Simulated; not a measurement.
# La2Bi4O8Br2, a composed functional: a self-consistent calculation at fixed positions

Program: an electronic-structure code (development build), plane waves with its own PAW datasets. The cell is a slab in vacuum. It was generated, and needn't be a real material.

## Input

Lengths are in Å, energies in eV and positions fractional. Keys for the starting density, mixing and convergence are left out.

```yaml
crystal:
  lattice:
    - [3.944377, 0.0, 0.0]
    - [7.9e-05, 3.944412, 0.0]
    - [0.0, 0.0, 30.099456]
  atoms:
    - { symbol: La, position: [0.994156, 0.03548, 0.284101] }
    - { symbol: La, position: [0.986327, 0.019506, 0.591706] }
    - { symbol: Bi, position: [0.537584, 0.516468, 0.196789] }
    - { symbol: Bi, position: [0.494217, 0.520152, 0.512093] }
    - { symbol: Bi, position: [0.501727, 0.539311, 0.068809] }
    - { symbol: Bi, position: [0.495031, 0.526295, 0.36397] }
    - { symbol: O, position: [0.48256, 0.045023, 0.235664] }
    - { symbol: O, position: [0.47752, 0.981968, 0.54376] }
    - { symbol: O, position: [0.037381, 0.518611, 0.230684] }
    - { symbol: O, position: [0.997683, 0.508485, 0.541821] }
    - { symbol: O, position: [0.501354, 0.01419, 0.027202] }
    - { symbol: O, position: [0.469457, 0.981769, 0.332047] }
    - { symbol: O, position: [0.015569, 0.481457, 0.024883] }
    - { symbol: O, position: [0.994064, 0.50109, 0.337361] }
    - { symbol: Br, position: [0.018099, 0.008001, 0.130429] }
    - { symbol: Br, position: [0.014259, 0.00999, 0.437382] }
kpoints:
  mp_grid: { grid: [5, 5, 1], shift: [0.0, 0.0, 0.0] }
magnetization:
  spin_polarized: false
scf:
  occupations: { method: fermi_dirac, width: 0.0498 }
  lower_state_search: "off"
hamiltonian:
  pseudopotentials: { kind: paw }
  xc: { exchange: { slater: 0.31, b88: 0.69 }, correlation: lda }
basis:
  ecutwfc: 420
```

## Result

- Free energy: -72253.6620 eV per cell, -4515.8539 eV per atom (its zero depends on the PAW datasets)
- Energy extrapolated to zero smearing: -72253.6307 eV per cell
- Valence electrons: 144
- k-points at the start of the run: 13
- Spin: not polarised

Electrons near each atom are the smooth valence density's integral over a sphere (radii in Å: La 1.40, Bi 1.40, O 0.95, Br 1.40). The spheres may overlap, only waves up to 11 Å⁻¹ are summed, and the values aren't ionic charges.

| Atom | Electrons |
|---|---|
| La 1 | 8.29 |
| La 2 | 8.22 |
| Bi 3 | 12.71 |
| Bi 4 | 12.88 |
| Bi 5 | 12.61 |
| Bi 6 | 12.94 |
| O 7 | 5.70 |
| O 8 | 5.76 |
| O 9 | 5.71 |
| O 10 | 5.76 |
| O 11 | 5.36 |
| O 12 | 5.78 |
| O 13 | 5.33 |
| O 14 | 5.77 |
| Br 15 | 6.12 |
| Br 16 | 6.08 |

Long-wave Fourier components of the smooth valence density, as its integral over the cell times exp(-iG·r), in electrons:

| h k l | d, Å | Re | Im |
|---|---|---|---|
| 0 0 1 | 30.099 | -23.7 | -63.8 |
| 0 0 2 | 15.050 | 13.6 | -16.8 |
| 0 0 3 | 10.033 | 0.38 | 11.0 |
| 0 0 4 | 7.525 | 13.8 | -36.4 |
| 0 0 5 | 6.020 | 4.63 | 7.50 |
| 0 0 6 | 5.017 | 5.86 | -40.6 |
| 0 0 7 | 4.300 | -23.6 | -4.29 |
| 0 1 0 | 3.944 | -19.1 | 3.36 |
| 1 0 0 | 3.944 | -19.0 | -2.09 |
| 0 1 1 | 3.911 | -1.42 | 11.5 |
| 0 1 -1 | 3.911 | -3.88 | -13.5 |
| 1 0 1 | 3.911 | -3.83 | 13.8 |
| 1 0 -1 | 3.911 | -2.06 | -11.1 |
| 0 1 2 | 3.816 | -6.79 | 3.87 |

This state isn't known to be the ground state.
